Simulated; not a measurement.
# Ba2PdO3, B3LYP: a self-consistent calculation at fixed positions

Program: an electronic-structure code (development build), plane waves with its own PAW datasets. The cell is strained, with displaced atoms. It was generated, and needn't be a real material.

## Input

Lengths are in Å, energies in eV and positions fractional. Keys for the starting density, mixing and convergence are left out.

```yaml
crystal:
  lattice:
    - [0.072641, 0.066283, 3.764124]
    - [0.028984, -4.040798, -0.070495]
    - [6.42562, 1.939893, -1.72056]
  atoms:
    - { symbol: Ba, position: [0.366372, 0.407775, 0.690547], spin: 0.0 }
    - { symbol: Ba, position: [0.629711, 0.631479, 0.270318], spin: 0.0 }
    - { symbol: Pd, position: [0.032806, 0.047239, 0.033997], spin: 1.0 }
    - { symbol: O, position: [0.951864, 0.420495, 0.948218], spin: 0.0 }
    - { symbol: O, position: [0.206441, 0.165163, 0.321919], spin: 0.0 }
    - { symbol: O, position: [0.782022, 0.804318, 0.68845], spin: 0.0 }
kpoints:
  mp_grid: { grid: [3, 3, 2], shift: [0, 0, 0] }
magnetization:
  spin_polarized: true
scf:
  occupations: { method: cold, width: 0.0622 }
hamiltonian:
  pseudopotentials: { kind: paw }
  xc: b3lyp
basis:
  ecutwfc: 420
```

## Result

The hybrid ran on the mesh above. Its free energy and density were then corrected to a 5×5×3 mesh, by adding the change that a BLYP run showed between the two meshes.

- Free energy: -20626.4400 eV per cell, -3437.7400 eV per atom (its zero depends on the PAW datasets)
- Valence electrons: 56
- k-points at the start of the run: 10
- Spin: collinear, with every site's spin moment under 0.01 μB

Electrons near each atom are the smooth valence density's integral over a sphere (radii in Å: Ba 1.40, Pd 1.40, O 0.95). The spheres may overlap, only waves up to 11 Å⁻¹ are summed, and the values aren't ionic charges.

| Atom | Electrons |
|---|---|
| Ba 1 | 7.63 |
| Ba 2 | 7.47 |
| Pd 3 | 18.00 |
| O 4 | 5.80 |
| O 5 | 5.79 |
| O 6 | 5.69 |

Long-wave Fourier components of the smooth valence density, as its integral over the cell times exp(-iG·r), in electrons:

| h k l | d, Å | Re | Im |
|---|---|---|---|
| 0 0 1 | 6.472 | 12.7 | -1.73 |
| 0 1 0 | 3.872 | 5.18 | -5.13 |
| 0 1 -1 | 3.838 | 10.9 | -0.01 |
| 1 0 0 | 3.649 | 13.6 | -1.20 |
| 1 0 -1 | 3.574 | 20.9 | 1.09 |
| 0 0 2 | 3.236 | 1.73 | -3.66 |
| 0 1 1 | 2.972 | 3.40 | -9.55 |
| 0 1 -2 | 2.926 | 4.42 | -1.49 |
| 1 0 1 | 2.892 | 10.7 | -1.24 |
| 1 -1 0 | 2.802 | 21.2 | 2.14 |
| 1 0 -2 | 2.781 | 12.4 | -1.12 |
| 1 1 -1 | 2.705 | 19.1 | -4.93 |
| 1 -1 1 | 2.589 | -0.52 | -1.86 |
| 1 -1 -1 | 2.554 | 3.61 | 5.01 |

This state isn't known to be the ground state.
